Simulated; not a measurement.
# O10RbNb3Sr2, r2SCAN: a self-consistent calculation at fixed positions

Program: an electronic-structure code (development build), plane waves with its own PAW datasets. The cell is strained, with displaced atoms. It was generated, and needn't be a real material.

## Input

Lengths are in Å, energies in eV and positions fractional. Keys for the starting density, mixing and convergence are left out.

```yaml
crystal:
  lattice:
    - [4.0121756, -0.01610763, -0.0091965]
    - [-0.01610763, 4.00129968, -0.04074133]
    - [-0.03606198, -0.15975781, 15.82381547]
  atoms:
    - { symbol: O, position: [0.01788652, 0.51559567, 0.26977484] }
    - { symbol: O, position: [0.50359424, 0.00779037, 0.26940395] }
    - { symbol: O, position: [0.00545319, 0.50313789, 0.73704434] }
    - { symbol: O, position: [0.48744934, 0.99145292, 0.73593027] }
    - { symbol: O, position: [0.00682604, 0.03338, 0.4029454] }
    - { symbol: O, position: [0.0215845, 0.99152055, 0.60582254] }
    - { symbol: Rb, position: [0.50277882, 0.51549202, 0.50114951] }
    - { symbol: O, position: [0.04837938, 0.51123759, 0.99624505] }
    - { symbol: O, position: [0.46971873, 0.98313399, 0.00512517] }
    - { symbol: Nb, position: [0.00910082, 0.99116583, 0.0034525] }
    - { symbol: Nb, position: [0.97807184, 0.01865077, 0.28761132] }
    - { symbol: Nb, position: [0.98933785, 0.98640948, 0.70896335] }
    - { symbol: Sr, position: [0.47903393, 0.50753348, 0.14733004] }
    - { symbol: Sr, position: [0.51814981, 0.51443386, 0.85459196] }
    - { symbol: O, position: [0.98776979, 0.00421445, 0.13625148] }
    - { symbol: O, position: [0.98735723, 0.99048065, 0.87352138] }
kpoints:
  mp_grid: { grid: [5, 5, 2], shift: [0.0, 0.5, 0.5] }
magnetization:
  spin_polarized: false
scf:
  occupations: { method: gaussian, width: 0.1045 }
  lower_state_search: "off"
hamiltonian:
  pseudopotentials: { kind: paw }
  xc: r2scan
basis:
  ecutwfc: 500
```

## Result

- Free energy: -29786.2160 eV per cell, -1861.6385 eV per atom (its zero depends on the PAW datasets)
- Energy extrapolated to zero smearing: -29786.2160 eV per cell
- Valence electrons: 128
- k-points at the start of the run: 25
- Spin: not polarised

Electrons near each atom are the smooth valence density's integral over a sphere (radii in Å: O 0.95, Rb 1.40, Nb 1.40, Sr 1.40). The spheres may overlap, only waves up to 11 Å⁻¹ are summed, and the values aren't ionic charges.

| Atom | Electrons |
|---|---|
| O 1 | 5.76 |
| O 2 | 5.77 |
| O 3 | 5.76 |
| O 4 | 5.75 |
| O 5 | 5.68 |
| O 6 | 5.90 |
| Rb 7 | 7.43 |
| O 8 | 5.79 |
| O 9 | 5.81 |
| Nb 10 | 11.88 |
| Nb 11 | 11.91 |
| Nb 12 | 12.42 |
| Sr 13 | 7.97 |
| Sr 14 | 7.97 |
| O 15 | 5.67 |
| O 16 | 5.66 |

Long-wave Fourier components of the smooth valence density, as its integral over the cell times exp(-iG·r), in electrons:

| h k l | d, Å | Re | Im |
|---|---|---|---|
| 0 0 1 | 15.821 | 17.3 | -0.34 |
| 0 0 2 | 7.911 | -14.3 | -0.23 |
| 0 0 3 | 5.274 | 16.0 | 0.03 |
| 1 0 0 | 4.012 | 28.3 | -2.52 |
| 0 1 0 | 4.001 | 28.3 | 2.54 |
| 0 0 4 | 3.955 | 23.1 | 0.43 |
| 0 1 -1 | 3.897 | 4.28 | 2.58 |
| 1 0 -1 | 3.893 | 1.30 | -2.32 |
| 1 0 1 | 3.885 | 0.98 | -2.06 |
| 0 1 1 | 3.860 | -1.86 | 1.70 |
| 0 1 -2 | 3.600 | -7.21 | 2.40 |
| 1 0 -2 | 3.585 | -3.87 | -3.47 |
| 1 0 2 | 3.571 | -7.92 | -3.56 |
| 0 1 2 | 3.541 | -4.41 | -0.48 |

This state isn't known to be the ground state.
